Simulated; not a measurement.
# O6Cu3CaBa2, r2SCAN +U: a self-consistent calculation at fixed positions

Program: an electronic-structure code (development build), plane waves with its own PAW datasets. The cell is a known structure type with other elements put in, then strained and with its atoms displaced. It was generated, and needn't be a real material.

## Input

Lengths are in Å, energies in eV and positions fractional. Keys for the starting density, mixing and convergence are left out.

```yaml
crystal:
  lattice:
    - [3.884078, 0.012596, 0.026413]
    - [0.012596, 3.89998, 7.1e-05]
    - [0.081448, 0.000218, 11.99146]
  atoms:
    - { symbol: O, position: [0.996983, 0.987799, 0.145481] }
    - { symbol: O, position: [0.998331, 0.992694, 0.849105] }
    - { symbol: Cu, position: [0.012151, 0.980314, 0.365407] }
    - { symbol: Cu, position: [0.009296, 0.991589, 0.633978] }
    - { symbol: Ca, position: [0.495689, 0.497913, 0.498371] }
    - { symbol: Ba, position: [0.484137, 0.526871, 0.195522] }
    - { symbol: Ba, position: [0.510117, 0.483082, 0.796435] }
    - { symbol: Cu, position: [0.009475, 0.992762, 0.004678] }
    - { symbol: O, position: [0.001435, 0.488698, 0.384023] }
    - { symbol: O, position: [0.503593, 0.003417, 0.385419] }
    - { symbol: O, position: [0.98434, 0.504069, 0.623935] }
    - { symbol: O, position: [0.487277, 0.006504, 0.609837] }
kpoints:
  mp_grid: { grid: [5, 5, 2], shift: [0.0, 0.0, 0.5] }
magnetization:
  spin_polarized: false
scf:
  occupations: { method: fermi_dirac }
  lower_state_search: "off"
hamiltonian:
  pseudopotentials: { kind: paw }
  xc: r2scan
  hubbard:
    projectors: all-electron-ortho-atomic
    sites: [{ species: Cu, l: d, u: 5.4, j: 0.4 }]
basis:
  ecutwfc: 500
```

## Result

- Free energy: -37058.8337 eV per cell, -3088.2361 eV per atom (its zero depends on the PAW datasets)
- Energy extrapolated to zero smearing: -37058.7719 eV per cell
- Valence electrons: 123
- k-points at the start of the run: 25
- Spin: not polarised

Electrons near each atom are the smooth valence density's integral over a sphere (radii in Å: O 0.95, Cu 1.40, Ca 1.40, Ba 1.40). The spheres may overlap, only waves up to 11 Å⁻¹ are summed, and the values aren't ionic charges.

| Atom | Electrons |
|---|---|
| O 1 | 5.72 |
| O 2 | 5.61 |
| Cu 3 | 19.00 |
| Cu 4 | 19.05 |
| Ca 5 | 8.69 |
| Ba 6 | 7.35 |
| Ba 7 | 7.36 |
| Cu 8 | 19.42 |
| O 9 | 5.65 |
| O 10 | 5.65 |
| O 11 | 5.66 |
| O 12 | 5.65 |

Eigenvalues of the Hubbard occupation matrices (for one spin):

- Cu 3 3d: 0.76 0.98 0.99 0.99 1.00
- Cu 4 3d: 0.75 0.98 0.99 1.00 1.00
- Cu 8 3d: 0.87 0.98 0.98 1.00 1.00

Long-wave Fourier components of the smooth valence density, as its integral over the cell times exp(-iG·r), in electrons:

| h k l | d, Å | Re | Im |
|---|---|---|---|
| 0 0 1 | 11.991 | -20.5 | -0.33 |
| 0 0 2 | 5.995 | 9.24 | -1.52 |
| 0 0 3 | 3.997 | 29.1 | -2.89 |
| 0 1 0 | 3.900 | 41.2 | 3.85 |
| 1 0 0 | 3.884 | 41.2 | -3.15 |
| 1 0 1 | 3.710 | 4.19 | 0.45 |
| 0 1 -1 | 3.709 | 2.64 | 0.58 |
| 0 1 1 | 3.709 | 6.51 | -0.81 |
| 1 0 -1 | 3.680 | 6.14 | 0.69 |
| 1 0 2 | 3.280 | 8.10 | -1.72 |
| 0 1 -2 | 3.269 | 9.86 | 0.70 |
| 0 1 2 | 3.269 | 10.2 | -0.92 |
| 1 0 -2 | 3.240 | 8.21 | 0.06 |
| 0 0 4 | 2.998 | -31.0 | -1.65 |

This state isn't known to be the ground state.
